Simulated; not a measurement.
# NbNaO3, PBE with spin-orbit coupling: a self-consistent calculation at fixed positions

Program: an electronic-structure code (development build), plane waves with its own PAW datasets. The cell is a known structure type with other elements put in, then strained and with its atoms displaced. It was generated, and needn't be a real material.

## Input

Lengths are in Å, energies in eV and positions fractional. Keys for the starting density, mixing and convergence are left out.

```yaml
crystal:
  lattice:
    - [4.024115, -0.00641, -0.014657]
    - [-0.00641, 4.028006, -0.013902]
    - [-0.014657, -0.013902, 4.018146]
  atoms:
    - { symbol: Nb, position: [0.495128, 0.501097, 0.496371], spin: 1, spin_axis: [-0.00365, -0.00346, 0.99999] }
    - { symbol: Na, position: [0.994992, 0.924293, 0.980945] }
    - { symbol: O, position: [0.477921, 0.505175, 0.016133] }
    - { symbol: O, position: [0.036873, 0.487937, 0.504044] }
    - { symbol: O, position: [0.483915, 0.982174, 0.515339] }
kpoints:
  mp_grid: { grid: [5, 5, 5], shift: [0.0, 0.0, 0.5] }
magnetization:
  noncollinear: true
  spin_orbit: true
scf:
  occupations: { method: fermi_dirac }
hamiltonian:
  pseudopotentials: { kind: paw_fr }
  xc: pbe
basis:
  ecutwfc: 420
```

## Result

- Free energy: -7746.7303 eV per cell, -1549.3461 eV per atom (its zero depends on the PAW datasets)
- Energy extrapolated to zero smearing: -7746.7303 eV per cell
- Valence electrons: 40
- k-points at the start of the run: 125
- Spin: spinor wavefunctions, with every site's spin moment under 0.01 μB

Electrons near each atom are the smooth valence density's integral over a sphere (radii in Å: Nb 1.40, Na 1.40, O 0.95). The spheres may overlap, only waves up to 11 Å⁻¹ are summed, and the values aren't ionic charges.

| Atom | Electrons |
|---|---|
| Nb 1 | 12.04 |
| Na 2 | 8.20 |
| O 3 | 5.74 |
| O 4 | 5.76 |
| O 5 | 5.73 |

Long-wave Fourier components of the smooth valence density, as the integral over the cell of the density times exp(-iG·r), in electrons:

| h k l | d, Å | Re | Im |
|---|---|---|---|
| 0 1 0 | 4.028 | -7.19 | 3.83 |
| 1 0 0 | 4.024 | -6.45 | -2.52 |
| 0 0 1 | 4.018 | -6.40 | 0.78 |
| 0 1 -1 | 2.855 | 8.04 | 1.28 |
| 1 0 -1 | 2.854 | 8.47 | 0.19 |
| 1 -1 0 | 2.851 | 7.87 | -0.40 |
| 1 1 0 | 2.842 | 7.64 | 3.54 |
| 0 1 1 | 2.835 | 7.23 | 4.49 |
| 1 0 1 | 2.833 | 8.39 | 2.33 |
| 1 1 -1 | 2.331 | 11.3 | 3.61 |
| 1 -1 -1 | 2.326 | 10.8 | -2.98 |
| 1 -1 1 | 2.325 | 11.5 | -3.57 |
| 1 1 1 | 2.309 | 10.7 | 2.97 |
| 0 2 0 | 2.014 | 16.0 | 5.27 |

This state isn't known to be the ground state.
